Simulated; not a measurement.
# Ba2FeMoO6, a composed functional: a self-consistent calculation at fixed positions

Program: an electronic-structure code (development build), plane waves with its own PAW datasets. The cell is disordered. It was generated, and needn't be a real material.

## Input

Lengths are in Å, energies in eV and positions fractional. Keys for the starting density, mixing and convergence are left out.

```yaml
crystal:
  lattice:
    - [4.375054, -0.256142, -0.998326]
    - [-0.453573, 5.469126, 0.827853]
    - [0.438775, -0.436371, 5.519181]
  atoms:
    - { symbol: Ba, position: [0.201834, 0.135235, 0.304468] }
    - { symbol: Ba, position: [0.761348, 0.073902, 0.763336] }
    - { symbol: Fe, position: [0.943859, 0.540994, 0.492412] }
    - { symbol: Mo, position: [0.121282, 0.667021, 0.965914] }
    - { symbol: O, position: [0.421129, 0.666673, 0.69168] }
    - { symbol: O, position: [0.279947, 0.37601, 0.682943] }
    - { symbol: O, position: [0.797732, 0.377576, 0.108702] }
    - { symbol: O, position: [0.57972, 0.669473, 0.151398] }
    - { symbol: O, position: [0.646091, 0.963609, 0.193414] }
    - { symbol: O, position: [0.459768, 0.341543, 0.953471] }
kpoints:
  mp_grid: { grid: [4, 4, 4], shift: [0.0, 0.5, 0.0] }
magnetization:
  spin_polarized: false
scf:
  occupations: { method: gaussian, width: 0.0598 }
  lower_state_search: "off"
hamiltonian:
  pseudopotentials: { kind: paw }
  xc: { exchange: r2scan, correlation: pbe }
basis:
  ecutwfc: 500
```

## Result

- Free energy: -24774.7366 eV per cell, -2477.4737 eV per atom (its zero depends on the PAW datasets)
- Energy extrapolated to zero smearing: -24774.7311 eV per cell
- Valence electrons: 86
- k-points at the start of the run: 32
- Spin: not polarised

Electrons near each atom are the smooth valence density's integral over a sphere (radii in Å: Ba 1.40, Fe 1.40, Mo 1.40, O 0.95). The spheres may overlap, only waves up to 11 Å⁻¹ are summed, and the values aren't ionic charges.

| Atom | Electrons |
|---|---|
| Ba 1 | 7.58 |
| Ba 2 | 7.57 |
| Fe 3 | 15.42 |
| Mo 4 | 12.47 |
| O 5 | 5.58 |
| O 6 | 5.67 |
| O 7 | 5.66 |
| O 8 | 5.53 |
| O 9 | 5.62 |
| O 10 | 5.65 |

Long-wave Fourier components of the smooth valence density, as its integral over the cell times exp(-iG·r), in electrons:

| h k l | d, Å | Re | Im |
|---|---|---|---|
| 0 0 1 | 5.495 | 5.57 | 0.71 |
| 0 1 0 | 5.465 | -19.5 | 3.70 |
| 1 0 0 | 4.392 | 5.55 | 0.56 |
| 0 1 1 | 3.959 | 4.12 | -3.81 |
| 0 1 -1 | 3.796 | 4.67 | 7.55 |
| 1 -1 0 | 3.731 | -11.3 | 1.75 |
| 1 0 -1 | 3.673 | -18.6 | 0.28 |
| 1 -1 -1 | 3.309 | 6.82 | 1.30 |
| 1 0 1 | 3.231 | -2.06 | -1.37 |
| 1 1 0 | 3.182 | -8.55 | 6.76 |
| 1 -1 1 | 2.904 | -3.60 | 1.06 |
| 1 1 -1 | 2.841 | 26.8 | 0.49 |
| 0 0 2 | 2.747 | 6.07 | -8.03 |
| 0 2 0 | 2.733 | 5.22 | -9.69 |

This state isn't known to be the ground state.
